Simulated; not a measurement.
# As8K8Sn8, a composed functional: a self-consistent calculation at fixed positions

Program: an electronic-structure code (development build), plane waves with its own PAW datasets. The cell is a crystal's, with a point defect. It was generated, and needn't be a real material.

## Input

Lengths are in Å, energies in eV and positions fractional. Keys for the starting density, mixing and convergence are left out.

```yaml
crystal:
  lattice:
    - [8.100677, -0.117985, 0.065808]
    - [-4.152517, 7.121931, -0.045753]
    - [0.102802, -0.023178, 12.729305]
  atoms:
    - { symbol: As, position: [0.169003, 0.340269, 0.998231] }
    - { symbol: K, position: [0.163458, 0.836918, 0.995875] }
    - { symbol: K, position: [0.662652, 0.326737, 0.999517] }
    - { symbol: K, position: [0.663737, 0.827633, 0.001625] }
    - { symbol: K, position: [0.343798, 0.169892, 0.499084] }
    - { symbol: K, position: [0.34597, 0.676399, 0.499118] }
    - { symbol: K, position: [0.836338, 0.174933, 0.502873] }
    - { symbol: K, position: [0.834896, 0.667036, 0.498186] }
    - { symbol: Sn, position: [0.995987, 0.996604, 0.284207] }
    - { symbol: Sn, position: [0.991474, 0.492465, 0.280022] }
    - { symbol: Sn, position: [0.502331, 0.998065, 0.279885] }
    - { symbol: Sn, position: [0.490126, 0.498102, 0.288917] }
    - { symbol: Sn, position: [0.997498, 0.001394, 0.783295] }
    - { symbol: Sn, position: [0.001912, 0.506896, 0.783991] }
    - { symbol: Sn, position: [0.497994, 0.000741, 0.781212] }
    - { symbol: Sn, position: [0.495482, 0.504903, 0.780606] }
    - { symbol: As, position: [0.176024, 0.338047, 0.677109] }
    - { symbol: As, position: [0.166018, 0.826346, 0.680753] }
    - { symbol: K, position: [0.661725, 0.325684, 0.683085] }
    - { symbol: As, position: [0.670607, 0.839859, 0.678006] }
    - { symbol: As, position: [0.331419, 0.1682, 0.182555] }
    - { symbol: As, position: [0.340333, 0.667296, 0.17511] }
    - { symbol: As, position: [0.832362, 0.170192, 0.18326] }
    - { symbol: As, position: [0.838803, 0.672259, 0.180365] }
kpoints:
  mp_grid: { grid: [3, 3, 2], shift: [0.0, 0.0, 0.5] }
magnetization:
  spin_polarized: false
scf:
  occupations: { method: fermi_dirac }
  lower_state_search: "off"
hamiltonian:
  pseudopotentials: { kind: paw }
  xc: { exchange: r2scan, correlation: pbesol }
basis:
  ecutwfc: 500
```

## Result

- Free energy: -99713.7164 eV per cell, -4154.7382 eV per atom (its zero depends on the PAW datasets)
- Energy extrapolated to zero smearing: -99713.5954 eV per cell
- Valence electrons: 304
- k-points at the start of the run: 9
- Spin: not polarised

Electrons near each atom are the smooth valence density's integral over a sphere (radii in Å: As 1.40, K 1.40, Sn 1.40). The spheres may overlap, only waves up to 11 Å⁻¹ are summed, and the values aren't ionic charges.

| Atom | Electrons |
|---|---|
| As 1 | 13.59 |
| K 2 | 7.84 |
| K 3 | 7.84 |
| K 4 | 7.85 |
| K 5 | 7.85 |
| K 6 | 7.87 |
| K 7 | 7.86 |
| K 8 | 7.86 |
| Sn 9 | 12.24 |
| Sn 10 | 12.23 |
| Sn 11 | 12.26 |
| Sn 12 | 12.20 |
| Sn 13 | 12.18 |
| Sn 14 | 12.23 |
| Sn 15 | 12.31 |
| Sn 16 | 12.25 |
| As 17 | 14.14 |
| As 18 | 14.17 |
| K 19 | 8.16 |
| As 20 | 14.16 |
| As 21 | 14.09 |
| As 22 | 14.06 |
| As 23 | 14.16 |
| As 24 | 14.13 |

Long-wave Fourier components of the smooth valence density, as the integral over the cell of the density times exp(-iG·r), in electrons:

| h k l | d, Å | Re | Im |
|---|---|---|---|
| 0 0 1 | 12.728 | 8.15 | -5.33 |
| 1 -1 0 | 7.114 | 5.53 | 12.2 |
| 0 1 0 | 7.061 | -0.32 | 0.75 |
| 1 0 0 | 6.938 | 4.36 | -10.7 |
| 0 0 2 | 6.364 | -87.5 | -39.6 |
| 1 -1 1 | 6.252 | -3.42 | 4.61 |
| 0 1 -1 | 6.183 | 1.16 | -8.90 |
| 1 -1 -1 | 6.168 | 5.26 | 1.04 |
| 0 1 1 | 6.166 | -10.4 | -4.08 |
| 1 0 1 | 6.123 | 8.95 | -1.56 |
| 1 0 -1 | 6.061 | -3.50 | -5.94 |
| 1 -1 2 | 4.781 | 7.07 | 0.90 |
| 0 1 -2 | 4.735 | -10.8 | -4.63 |
| 0 1 2 | 4.720 | -1.45 | -9.95 |

This state isn't known to be the ground state.
